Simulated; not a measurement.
# S4Nd2, a composed functional: a self-consistent calculation at fixed positions

Program: an electronic-structure code (development build), plane waves with its own PAW datasets. The cell is a known structure type with other elements put in, then strained and with its atoms displaced. It was generated, and needn't be a real material.

## Input

Lengths are in Å, energies in eV and positions fractional. Keys for the starting density, mixing and convergence are left out.

```yaml
crystal:
  lattice:
    - [4.013968, 0.016538, -0.00671]
    - [0.016538, 3.993135, 0.008981]
    - [-0.013689, 0.018323, 8.173784]
  atoms:
    - { symbol: S, position: [0.040148, 0.039428, 0.014993] }
    - { symbol: S, position: [0.472491, 0.470522, 0.018771] }
    - { symbol: S, position: [0.49779, 0.001369, 0.636769] }
    - { symbol: S, position: [0.976076, 0.445045, 0.371375] }
    - { symbol: Nd, position: [0.507693, 0.009442, 0.265416], spin: 3.0 }
    - { symbol: Nd, position: [0.011725, 0.519477, 0.751933], spin: 3.0 }
kpoints:
  mp_grid: { grid: [5, 5, 3], shift: [0.5, 0.0, 0.0] }
magnetization:
  spin_polarized: true
scf:
  occupations: { method: methfessel_paxton, width: 0.0875 }
hamiltonian:
  pseudopotentials: { kind: paw }
  xc: { exchange: { rpw86: 0.74, rpbe: 0.26 }, correlation: pbe }
basis:
  ecutwfc: 420
```

## Result

- Free energy: -18419.0587 eV per cell, -3069.8431 eV per atom (its zero depends on the PAW datasets)
- Energy extrapolated to zero smearing: -18419.0585 eV per cell
- Valence electrons: 52
- k-points at the start of the run: 38
- Spin: collinear
- Total spin moment of the cell: about 5.8 μB

Electrons near each atom are the smooth valence density's integral over a sphere (radii in Å: S 1.32, Nd 1.40). The spheres may overlap, only waves up to 11 Å⁻¹ are summed, and the values aren't ionic charges. The spin moments are the program's own, from other spheres that don't overlap.

| Atom | Electrons | Spin moment, μB |
|---|---|---|
| S 1 | 5.30 | -0.07 |
| S 2 | 5.30 | -0.07 |
| S 3 | 5.33 | -0.09 |
| S 4 | 5.36 | -0.09 |
| Nd 5 | 11.53 | 2.94 |
| Nd 6 | 11.45 | 3.02 |

Long-wave Fourier components of the smooth valence density, as its integral over the cell times exp(-iG·r), in electrons:

| h k l | d, Å | Re | Im |
|---|---|---|---|
| 0 0 1 | 8.174 | 2.32 | -0.91 |
| 0 0 2 | 4.087 | -10.9 | 0.35 |
| 1 0 0 | 4.014 | -0.15 | -1.28 |
| 0 1 0 | 3.993 | 0.26 | -2.43 |
| 1 0 -1 | 3.608 | -0.56 | -12.6 |
| 1 0 1 | 3.598 | 1.96 | 8.97 |
| 0 1 1 | 3.594 | -3.36 | -11.2 |
| 0 1 -1 | 3.581 | 1.54 | 10.1 |
| 1 0 -2 | 2.869 | 0.82 | -4.86 |
| 0 1 2 | 2.862 | 0.49 | -4.97 |
| 1 0 2 | 2.859 | -0.52 | 3.18 |
| 0 1 -2 | 2.850 | -0.88 | 2.30 |
| 1 1 0 | 2.843 | -12.2 | 0.34 |
| 1 -1 0 | 2.819 | -12.1 | 0.01 |

This state isn't known to be the ground state. An open f shell has many self-consistent states, and a run often ends in a higher one.
